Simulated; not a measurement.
# PrCuGa3, r2SCAN: a self-consistent calculation at fixed positions

Program: an electronic-structure code (development build), plane waves with its own PAW datasets. The cell is a known structure type with other elements put in, then strained and with its atoms displaced. It was generated, and needn't be a real material.

## Input

Lengths are in Å, energies in eV and positions fractional. Keys for the starting density, mixing and convergence are left out.

```yaml
crystal:
  lattice:
    - [-0.011805, 4.244946, 0.00754]
    - [4.236313, -0.011805, 0.043132]
    - [2.057108, 2.106931, -5.33592]
  atoms:
    - { symbol: Pr, position: [0.117162, 0.125248, 0.762828] }
    - { symbol: Cu, position: [0.532715, 0.513913, 0.957694] }
    - { symbol: Ga, position: [0.859569, 0.379761, 0.266017] }
    - { symbol: Ga, position: [0.372738, 0.858351, 0.302485] }
    - { symbol: Ga, position: [0.720276, 0.68682, 0.559953] }
kpoints:
  mp_grid: { grid: [5, 5, 4], shift: [0.5, 0.5, 0.5] }
magnetization:
  spin_polarized: false
scf:
  occupations: { method: fermi_dirac, width: 0.1178 }
  lower_state_search: standard
hamiltonian:
  pseudopotentials: { kind: paw }
  xc: r2scan
basis:
  ecutwfc: 500
```

## Result

- Free energy: -24951.4010 eV per cell, -4990.2802 eV per atom (its zero depends on the PAW datasets)
- Energy extrapolated to zero smearing: -24951.1704 eV per cell
- Valence electrons: 71
- k-points at the start of the run: 50
- Spin: not polarised

Electrons near each atom are the smooth valence density's integral over a sphere (radii in Å: Pr 1.40, Cu 1.40, Ga 1.40). The spheres may overlap, only waves up to 11 Å⁻¹ are summed, and the values aren't ionic charges.

| Atom | Electrons |
|---|---|
| Pr 1 | 10.38 |
| Cu 2 | 18.74 |
| Ga 3 | 12.06 |
| Ga 4 | 12.05 |
| Ga 5 | 12.51 |

Long-wave Fourier components of the smooth valence density, as its integral over the cell times exp(-iG·r), in electrons:

| h k l | d, Å | Re | Im |
|---|---|---|---|
| 0 0 1 | 5.360 | 2.10 | -3.74 |
| 0 1 0 | 3.967 | -15.8 | 6.51 |
| 1 0 0 | 3.952 | -12.8 | 8.95 |
| 1 0 1 | 3.942 | -9.96 | -4.04 |
| 0 1 1 | 3.912 | -10.7 | -8.88 |
| 1 -1 0 | 3.007 | 10.8 | -3.69 |
| 1 1 1 | 2.990 | 10.9 | 3.53 |
| 0 1 -1 | 2.759 | -11.8 | -7.74 |
| 1 0 -1 | 2.739 | -10.1 | -3.64 |
| 1 0 2 | 2.729 | -9.71 | 2.30 |
| 0 1 2 | 2.704 | -13.3 | 8.43 |
| 0 0 2 | 2.680 | -1.53 | 8.82 |
| 1 -1 1 | 2.636 | 9.82 | 27.4 |
| 1 1 0 | 2.630 | 7.78 | -29.9 |

This state isn't known to be the ground state.
